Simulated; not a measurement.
# Sc6Sb2Fe, a composed functional: a self-consistent calculation at fixed positions

Program: an electronic-structure code (development build), plane waves with its own PAW datasets. The cell is disordered. It was generated, and needn't be a real material.

## Input

Lengths are in Å, energies in eV and positions fractional. Keys for the starting density, mixing and convergence are left out.

```yaml
crystal:
  lattice:
    - [5.513436, -0.095773, -1.517309]
    - [0.525081, 6.164625, 0.88059]
    - [0.816744, -0.39448, 5.570261]
  atoms:
    - { symbol: Sc, position: [0.280305, 0.425367, 0.874083] }
    - { symbol: Sc, position: [0.903331, 0.529698, 0.472968] }
    - { symbol: Sc, position: [0.792101, 0.424613, 0.976381] }
    - { symbol: Sb, position: [0.209379, 0.855291, 0.590403] }
    - { symbol: Sb, position: [0.15008, 0.211494, 0.286977] }
    - { symbol: Sc, position: [0.570702, 0.193072, 0.580349] }
    - { symbol: Sc, position: [0.710282, 0.952333, 0.192785] }
    - { symbol: Sc, position: [0.208315, 0.823725, 0.100793] }
    - { symbol: Fe, position: [0.81803, 0.83193, 0.767574] }
kpoints:
  mp_grid: { grid: [3, 3, 3], shift: [0.0, 0.0, 0.0] }
magnetization:
  spin_polarized: false
scf:
  occupations: { method: methfessel_paxton, width: 0.2757 }
  lower_state_search: "off"
hamiltonian:
  pseudopotentials: { kind: paw }
  xc: { exchange: rpw86, correlation: lyp }
basis:
  ecutwfc: 420
```

## Result

- Free energy: -30505.1456 eV per cell, -3389.4606 eV per atom (its zero depends on the PAW datasets)
- Energy extrapolated to zero smearing: -30505.1468 eV per cell
- Valence electrons: 112
- k-points at the start of the run: 14
- Spin: not polarised

Electrons near each atom are the smooth valence density's integral over a sphere (radii in Å: Sc 1.40, Sb 1.40, Fe 1.40). The spheres may overlap, only waves up to 11 Å⁻¹ are summed, and the values aren't ionic charges.

| Atom | Electrons |
|---|---|
| Sc 1 | 9.72 |
| Sc 2 | 9.80 |
| Sc 3 | 9.75 |
| Sb 4 | 13.43 |
| Sb 5 | 13.54 |
| Sc 6 | 9.74 |
| Sc 7 | 9.60 |
| Sc 8 | 9.76 |
| Fe 9 | 15.65 |

Long-wave Fourier components of the smooth valence density, as its integral over the cell times exp(-iG·r), in electrons:

| h k l | d, Å | Re | Im |
|---|---|---|---|
| 0 1 0 | 6.224 | 8.74 | 6.02 |
| 1 0 0 | 5.673 | 16.7 | -0.16 |
| 0 0 1 | 5.581 | -2.85 | 5.72 |
| 0 1 1 | 4.346 | -20.6 | -3.28 |
| 1 1 0 | 4.273 | -8.37 | 7.79 |
| 1 0 -1 | 4.250 | 7.56 | 7.86 |
| 1 -1 0 | 4.117 | -0.55 | -11.7 |
| 0 1 -1 | 3.988 | 6.50 | 6.71 |
| 1 0 1 | 3.753 | -9.96 | -0.30 |
| 1 -1 -1 | 3.573 | -1.07 | 9.31 |
| 1 1 -1 | 3.450 | 21.4 | -1.69 |
| 1 1 1 | 3.338 | -14.6 | 5.09 |
| 0 2 0 | 3.112 | -6.24 | 27.5 |
| 1 -1 1 | 3.102 | 15.6 | 15.1 |

This state isn't known to be the ground state.
